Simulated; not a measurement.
# O2Yb2Cl2, r2SCAN +U: a self-consistent calculation at fixed positions

Program: an electronic-structure code (development build), plane waves with its own PAW datasets. The cell is a known structure type with other elements put in, at an estimated volume. It was generated, and needn't be a real material.

## Input

Lengths are in Å, energies in eV and positions fractional. Keys for the starting density, mixing and convergence are left out.

```yaml
crystal:
  lattice:
    - [3.816798, 0.0, 0.0]
    - [0.0, 3.816798, 0.0]
    - [0.0, 0.0, 6.445408]
  atoms:
    - { symbol: O, position: [0.0, 0.0, 0.0], spin: 0.6 }
    - { symbol: O, position: [0.5, 0.5, 0.0], spin: 0.6 }
    - { symbol: Yb, position: [0.0, 0.5, 0.17], spin: -3.0 }
    - { symbol: Yb, position: [0.5, 0.0, 0.83], spin: 3.0 }
    - { symbol: Cl, position: [0.0, 0.5, 0.63], spin: 0.6 }
    - { symbol: Cl, position: [0.5, 0.0, 0.37], spin: 0.6 }
kpoints:
  mp_grid: { grid: [5, 5, 3], shift: [0.5, 0.5, 0.5] }
magnetization:
  spin_polarized: true
scf:
  occupations: { method: fermi_dirac, width: 0.0282 }
  lower_state_search: "off"
hamiltonian:
  pseudopotentials: { kind: paw }
  xc: r2scan
  hubbard:
    projectors: all-electron-ortho-atomic
    sites:
      - { species: Yb, l: f, u_eff: 7.3 }
      - { species: Cl, l: p, u_eff: 0.0 }
    v: [{ species: [Yb, Cl], l: [f, p], v: 0.29, r_cut: 3.558 }]
basis:
  ecutwfc: 500
```

## Result

- Free energy: -30928.2550 eV per cell, -5154.7092 eV per atom (its zero depends on the PAW datasets)
- Valence electrons: 74
- Spin: collinear
- Total spin moment of the cell: about 0.0 μB

Electrons near each atom are the smooth valence density's integral over a sphere (radii in Å: O 0.95, Yb 1.40, Cl 1.28). The spheres may overlap, only waves up to 11 Å⁻¹ are summed, and the values aren't ionic charges. The spin moments are the program's own, from other spheres that don't overlap.

| Atom | Electrons | Spin moment, μB |
|---|---|---|
| O 1 | 5.84 | 0.00 |
| O 2 | 5.84 | 0.00 |
| Yb 3 | 22.03 | -0.99 |
| Yb 4 | 22.03 | 0.99 |
| Cl 5 | 6.32 | 0.00 |
| Cl 6 | 6.32 | 0.00 |

Long-wave Fourier components of the smooth valence density, as the integral over the cell of the density times exp(-iG·r), in electrons:

| h k l | d, Å | Re | Im |
|---|---|---|---|
| 0 0 1 | 6.445 | 24.0 | 0.00 |
| 0 1 1 | 3.284 | 0.00 | 24.1 |
| 0 1 -1 | 3.284 | 0.00 | -24.1 |
| 1 0 1 | 3.284 | 0.00 | -24.1 |
| 1 0 -1 | 3.284 | 0.00 | 24.1 |
| 0 0 2 | 3.223 | -8.95 | 0.00 |
| 1 1 0 | 2.699 | -27.8 | 0.00 |
| 1 -1 0 | 2.699 | -27.8 | 0.00 |
| 1 1 1 | 2.490 | -2.30 | 0.00 |
| 1 1 -1 | 2.490 | -2.30 | 0.00 |
| 1 -1 1 | 2.490 | -2.30 | 0.00 |
| 1 -1 -1 | 2.490 | -2.30 | 0.00 |
| 0 1 2 | 2.462 | 0.00 | 29.0 |
| 0 1 -2 | 2.462 | 0.00 | -29.0 |

This state isn't known to be the ground state.
